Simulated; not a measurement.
# Hg2I, r2SCAN: a self-consistent calculation at fixed positions

Program: an electronic-structure code (development build), plane waves with its own PAW datasets. The cell is a known structure type with other elements put in, at an estimated volume. It was generated, and needn't be a real material.

## Input

Lengths are in Å, energies in eV and positions fractional. Keys for the starting density, mixing and convergence are left out.

```yaml
crystal:
  lattice:
    - [2.564382, 4.441639, 0.0]
    - [-2.564382, 4.441639, 0.0]
    - [0.0, 0.0, 3.698946]
  atoms:
    - { symbol: Hg, position: [0.3333, 0.3334, 0.5] }
    - { symbol: Hg, position: [0.6666, 0.6667, 0.5] }
    - { symbol: I, position: [0.0, 0.0, 0.0] }
kpoints:
  mp_grid: { grid: [4, 4, 5], shift: [0.0, 0.0, 0.0] }
magnetization:
  spin_polarized: false
scf:
  occupations: { method: fermi_dirac }
  lower_state_search: "off"
hamiltonian:
  pseudopotentials: { kind: paw }
  xc: r2scan
basis:
  ecutwfc: 500
```

## Result

- Free energy: -35183.4057 eV per cell, -11727.8019 eV per atom (its zero depends on the PAW datasets)
- Energy extrapolated to zero smearing: -35183.3535 eV per cell
- Valence electrons: 57
- k-points at the start of the run: 21
- Spin: not polarised

Electrons near each atom are the smooth valence density's integral over a sphere (radii in Å: Hg 1.40, I 1.40). The spheres may overlap, only waves up to 11 Å⁻¹ are summed, and the values aren't ionic charges.

| Atom | Electrons |
|---|---|
| Hg 1 | 18.52 |
| Hg 2 | 18.52 |
| I 3 | 15.06 |

Long-wave Fourier components of the smooth valence density, as its integral over the cell times exp(-iG·r), in electrons:

| h k l | d, Å | Re | Im |
|---|---|---|---|
| 0 1 0 | 4.442 | -2.75 | 0.00 |
| 1 0 0 | 4.442 | -2.75 | 0.00 |
| 1 1 0 | 4.442 | -2.74 | 0.00 |
| 0 0 1 | 3.699 | -17.2 | 0.00 |
| 0 1 1 | 2.842 | 21.6 | 0.00 |
| 0 1 -1 | 2.842 | 21.6 | 0.00 |
| 1 0 1 | 2.842 | 21.6 | 0.00 |
| 1 0 -1 | 2.842 | 21.6 | 0.00 |
| 1 1 1 | 2.842 | 21.6 | 0.00 |
| 1 1 -1 | 2.842 | 21.6 | 0.00 |
| 1 -1 0 | 2.564 | 30.3 | 0.01 |
| 1 2 0 | 2.564 | 30.3 | -0.01 |
| 2 1 0 | 2.564 | 30.3 | 0.01 |
| 0 2 0 | 2.221 | -1.67 | 0.01 |

This state isn't known to be the ground state.
